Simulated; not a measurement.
# Ge2W2S2, r2SCAN with spin-orbit coupling: a self-consistent calculation at fixed positions

Program: an electronic-structure code (development build), plane waves with its own PAW datasets. The cell is a known structure type with other elements put in, at an estimated volume. It was generated, and needn't be a real material.

## Input

Lengths are in Å, energies in eV and positions fractional. Keys for the starting density, mixing and convergence are left out.

```yaml
crystal:
  lattice:
    - [3.568404, 0.0, 0.0]
    - [0.0, 3.568404, 0.0]
    - [0.0, 0.0, 7.96847]
  atoms:
    - { symbol: Ge, position: [0.0, 0.0, 0.0] }
    - { symbol: Ge, position: [0.5, 0.5, 0.0] }
    - { symbol: W, position: [0.0, 0.5, 0.268], spin: 1, spin_axis: [1.0, 0.0, 0.0] }
    - { symbol: W, position: [0.5, 0.0, 0.732], spin: 1, spin_axis: [1.0, 0.0, 0.0] }
    - { symbol: S, position: [0.0, 0.5, 0.618] }
    - { symbol: S, position: [0.5, 0.0, 0.382] }
kpoints:
  mp_grid: { grid: [5, 5, 3], shift: [0.0, 0.0, 0.0] }
magnetization:
  noncollinear: true
  spin_orbit: true
scf:
  occupations: { method: gaussian, width: 0.0119 }
hamiltonian:
  pseudopotentials: { kind: paw_fr }
  xc: r2scan
basis:
  ecutwfc: 500
```

## Result

- Free energy: -31155.3107 eV per cell, -5192.5518 eV per atom (its zero depends on the PAW datasets)
- Energy extrapolated to zero smearing: -31155.3107 eV per cell
- Valence electrons: 68
- k-points at the start of the run: 18
- Spin: spinor wavefunctions
- Total spin moment of the cell: about (1.6, 0.0, 0.0) μB

Electrons near each atom are the smooth valence density's integral over a sphere (radii in Å: Ge 1.40, W 1.40, S 1.32). The spheres may overlap, only waves up to 11 Å⁻¹ are summed, and the values aren't ionic charges. The spin moments are the program's own, under a smooth weight round each atom that overlaps its neighbours', so an atom can show some of a neighbour's spin and they needn't add up to the total.

| Atom | Electrons | Spin moment (x, y, z), μB |
|---|---|---|
| Ge 1 | 13.35 | -0.01, 0.00, 0.00 |
| Ge 2 | 13.35 | -0.01, 0.00, 0.00 |
| W 3 | 12.15 | 0.57, 0.00, 0.00 |
| W 4 | 12.15 | 0.57, 0.00, 0.00 |
| S 5 | 5.37 | 0.03, 0.00, 0.00 |
| S 6 | 5.37 | 0.03, 0.00, 0.00 |

Long-wave Fourier components of the smooth valence density, as its integral over the cell times exp(-iG·r), in electrons:

| h k l | d, Å | Re | Im |
|---|---|---|---|
| 0 0 1 | 7.968 | 15.5 | 0.00 |
| 0 0 2 | 3.984 | 4.36 | 0.00 |
| 0 1 1 | 3.257 | 0.00 | 11.9 |
| 0 1 -1 | 3.257 | 0.00 | -11.9 |
| 1 0 1 | 3.257 | 0.00 | -11.9 |
| 1 0 -1 | 3.257 | 0.00 | 11.9 |
| 0 1 2 | 2.658 | 0.00 | 1.43 |
| 0 1 -2 | 2.658 | 0.00 | -1.43 |
| 1 0 2 | 2.658 | 0.00 | -1.42 |
| 1 0 -2 | 2.658 | 0.00 | 1.42 |
| 0 0 3 | 2.656 | 24.3 | 0.00 |
| 1 1 0 | 2.523 | 2.12 | 0.00 |
| 1 -1 0 | 2.523 | 2.12 | 0.00 |
| 1 1 1 | 2.405 | 20.4 | 0.00 |

This state isn't known to be the ground state.
